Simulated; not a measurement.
# Ni2TaSi, a composed functional: a self-consistent calculation at fixed positions

Program: an electronic-structure code (development build), plane waves with its own PAW datasets. The cell is a known structure type with other elements put in, then strained and with its atoms displaced. It was generated, and needn't be a real material.

## Input

Lengths are in Å, energies in eV and positions fractional. Keys for the starting density, mixing and convergence are left out.

```yaml
crystal:
  lattice:
    - [-0.036578, 2.812285, 2.873981]
    - [2.815566, -0.056608, 2.894011]
    - [2.75662, 2.773369, 0.002338]
  atoms:
    - { symbol: Ni, position: [0.221443, 0.253486, 0.250781] }
    - { symbol: Ni, position: [0.713526, 0.753527, 0.720073] }
    - { symbol: Ta, position: [0.507743, 0.535318, 0.452617] }
    - { symbol: Si, position: [0.017235, 0.001949, 0.015777] }
kpoints:
  mp_grid: { grid: [3, 3, 3], shift: [0, 0, 0] }
magnetization:
  spin_polarized: false
scf:
  occupations: { method: fermi_dirac }
hamiltonian:
  pseudopotentials: { kind: paw }
  xc: { exchange: pbe, correlation: pbe, exx: { coeff: 0.353 } }
basis:
  ecutwfc: 420
```

## Result

The hybrid ran on the mesh above. Its free energy and density were then corrected to a 6×5×6 mesh, by adding the change that a PBE run showed between the two meshes.

- Free energy: -22241.3087 eV per cell, -5560.3272 eV per atom (its zero depends on the PAW datasets)
- Valence electrons: 53
- k-points at the start of the run: 14
- Spin: not polarised

Electrons near each atom are the smooth valence density's integral over a sphere (radii in Å: Ni 1.38, Ta 1.40, Si 1.40). The spheres may overlap, only waves up to 11 Å⁻¹ are summed, and the values aren't ionic charges.

| Atom | Electrons |
|---|---|
| Ni 1 | 18.59 |
| Ni 2 | 18.66 |
| Ta 3 | 11.69 |
| Si 4 | 4.04 |

Long-wave Fourier components of the smooth valence density, as its integral over the cell times exp(-iG·r), in electrons:

| h k l | d, Å | Re | Im |
|---|---|---|---|
| 0 1 0 | 3.327 | -5.72 | 1.62 |
| 1 0 0 | 3.296 | -6.56 | 0.05 |
| 1 1 1 | 3.238 | -2.52 | 0.43 |
| 0 0 1 | 3.234 | -8.21 | -2.52 |
| 1 1 0 | 2.883 | -19.6 | -6.75 |
| 1 0 1 | 2.820 | -18.6 | -6.46 |
| 0 1 1 | 2.803 | -19.6 | -1.50 |
| 1 -1 0 | 2.023 | 24.2 | 5.37 |
| 0 1 -1 | 2.022 | 24.1 | -4.09 |
| 1 2 1 | 2.017 | 23.8 | 4.60 |
| 2 1 1 | 2.010 | 21.9 | 9.58 |
| 1 0 -1 | 2.002 | 24.1 | 1.24 |
| 1 1 2 | 1.955 | 21.8 | 8.23 |
| 1 2 0 | 1.743 | -1.86 | 1.26 |

This state isn't known to be the ground state.
